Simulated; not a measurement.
# S6P2Hg2, PBE0: a self-consistent calculation at fixed positions

Program: an electronic-structure code (development build), plane waves with its own PAW datasets. The cell is strained, with displaced atoms. It was generated, and needn't be a real material.

## Input

Lengths are in Å, energies in eV and positions fractional. Keys for the starting density, mixing and convergence are left out.

```yaml
crystal:
  lattice:
    - [6.507885, -0.055676, 0.051375]
    - [-3.223753, 5.685795, -0.026789]
    - [-1.93451, -2.010261, 6.728094]
  atoms:
    - { symbol: S, position: [0.059264, 0.315243, 0.177746] }
    - { symbol: S, position: [0.935821, 0.66834, 0.816068] }
    - { symbol: S, position: [0.291702, 0.263309, 0.751826] }
    - { symbol: S, position: [0.71028, 0.734742, 0.266063] }
    - { symbol: S, position: [0.489826, 0.148953, 0.275119] }
    - { symbol: S, position: [0.513373, 0.879593, 0.704798] }
    - { symbol: P, position: [0.453723, 0.431841, 0.345063] }
    - { symbol: P, position: [0.564581, 0.547951, 0.665092] }
    - { symbol: Hg, position: [0.858062, 0.228891, 0.666845] }
    - { symbol: Hg, position: [0.108959, 0.753363, 0.341538] }
kpoints:
  mp_grid: { grid: [2, 2, 2], shift: [0, 0, 0] }
magnetization:
  spin_polarized: false
scf:
  occupations: { method: fermi_dirac }
hamiltonian:
  pseudopotentials: { kind: paw }
  xc: pbe0
basis:
  ecutwfc: 420
```

## Result

The hybrid ran on the mesh above. Its free energy and density were then corrected to a 4×4×3 mesh, by adding the change that a PBE run showed between the two meshes.

- Free energy: -34557.7005 eV per cell, -3455.7700 eV per atom (its zero depends on the PAW datasets)
- Valence electrons: 86
- k-points at the start of the run: 8
- Spin: not polarised

Electrons near each atom are the smooth valence density's integral over a sphere (radii in Å: S 1.32, P 1.39, Hg 1.40). The spheres may overlap, only waves up to 11 Å⁻¹ are summed, and the values aren't ionic charges.

| Atom | Electrons |
|---|---|
| S 1 | 5.19 |
| S 2 | 5.34 |
| S 3 | 5.28 |
| S 4 | 5.35 |
| S 5 | 5.42 |
| S 6 | 5.25 |
| P 7 | 5.23 |
| P 8 | 5.01 |
| Hg 9 | 18.51 |
| Hg 10 | 18.43 |

Long-wave Fourier components of the smooth valence density, as the integral over the cell of the density times exp(-iG·r), in electrons:

| h k l | d, Å | Re | Im |
|---|---|---|---|
| 0 0 1 | 6.743 | -21.3 | 0.53 |
| 1 -1 0 | 5.627 | -12.3 | -2.47 |
| 0 1 0 | 5.418 | -2.73 | -1.10 |
| 1 0 0 | 5.249 | 14.2 | 3.05 |
| 1 0 -1 | 5.146 | 13.7 | 0.25 |
| 0 1 -1 | 4.982 | -22.2 | -3.12 |
| 1 -1 -1 | 4.526 | 26.2 | 3.11 |
| 1 -1 1 | 4.140 | -9.47 | -0.60 |
| 0 1 1 | 3.731 | 18.1 | 0.05 |
| 1 0 1 | 3.562 | -18.7 | -2.58 |
| 1 0 -2 | 3.466 | -20.0 | -4.54 |
| 0 0 2 | 3.371 | -29.5 | 0.64 |
| 0 1 -2 | 3.324 | 24.6 | 3.95 |
| 1 1 -1 | 3.247 | -27.6 | -4.10 |

This state isn't known to be the ground state.
